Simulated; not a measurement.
# PtRu4, a composed functional: a self-consistent calculation at fixed positions

Program: an electronic-structure code (development build), plane waves with its own PAW datasets. The cell is a known structure type with other elements put in, at an estimated volume. It was generated, and needn't be a real material.

## Input

Lengths are in Å, energies in eV and positions fractional. Keys for the starting density, mixing and convergence are left out.

```yaml
crystal:
  lattice:
    - [-2.58645335, 2.58645335, 2.58645335]
    - [2.58645335, -2.58645335, 2.58645335]
    - [2.58645335, 2.58645335, -2.58645335]
  atoms:
    - { symbol: Pt, position: [0.0, 0.0, 0.0] }
    - { symbol: Ru, position: [0.5, 0.5, 0.5] }
    - { symbol: Ru, position: [0.5, 0.0, 0.0] }
    - { symbol: Ru, position: [0.0, 0.0, 0.5] }
    - { symbol: Ru, position: [0.0, 0.5, 0.0] }
kpoints:
  mp_grid: { grid: [5, 5, 5], shift: [0.5, 0.5, 0.5] }
magnetization:
  spin_polarized: false
scf:
  occupations: { method: fermi_dirac }
  lower_state_search: "off"
hamiltonian:
  pseudopotentials: { kind: paw }
  xc: { exchange: { rpbe: 0.84, rpw86: 0.16 }, correlation: lda }
basis:
  ecutwfc: 420
```

## Result

- Free energy: -36385.8438 eV per cell, -7277.1688 eV per atom (its zero depends on the PAW datasets)
- Energy extrapolated to zero smearing: -36385.7148 eV per cell
- Valence electrons: 82
- k-points at the start of the run: 10
- Spin: not polarised

Electrons near each atom are the smooth valence density's integral over a sphere (radii in Å: Pt 1.40, Ru 1.40). The spheres may overlap, only waves up to 11 Å⁻¹ are summed, and the values aren't ionic charges.

| Atom | Electrons |
|---|---|
| Pt 1 | 19.18 |
| Ru 2 | 16.02 |
| Ru 3 | 16.02 |
| Ru 4 | 16.02 |
| Ru 5 | 16.02 |

Long-wave Fourier components of the smooth valence density, as its integral over the cell times exp(-iG·r), in electrons:

| h k l | d, Å | Re | Im |
|---|---|---|---|
| 0 0 1 | 3.658 | 12.6 | 0.00 |
| 0 1 0 | 3.658 | 12.6 | 0.00 |
| 0 1 -1 | 3.658 | 12.6 | 0.00 |
| 1 0 0 | 3.658 | 12.6 | 0.00 |
| 1 0 -1 | 3.658 | 12.6 | 0.00 |
| 1 -1 0 | 3.658 | 12.6 | 0.00 |
| 1 1 -1 | 2.587 | -24.1 | 0.00 |
| 1 -1 1 | 2.587 | -24.1 | 0.00 |
| 1 -1 -1 | 2.587 | -24.1 | 0.00 |
| 0 1 1 | 2.112 | 7.00 | 0.00 |
| 0 1 -2 | 2.112 | 7.00 | 0.00 |
| 0 2 -1 | 2.112 | 7.00 | 0.00 |
| 1 0 1 | 2.112 | 7.00 | 0.00 |
| 1 0 -2 | 2.112 | 7.00 | 0.00 |

This state isn't known to be the ground state.
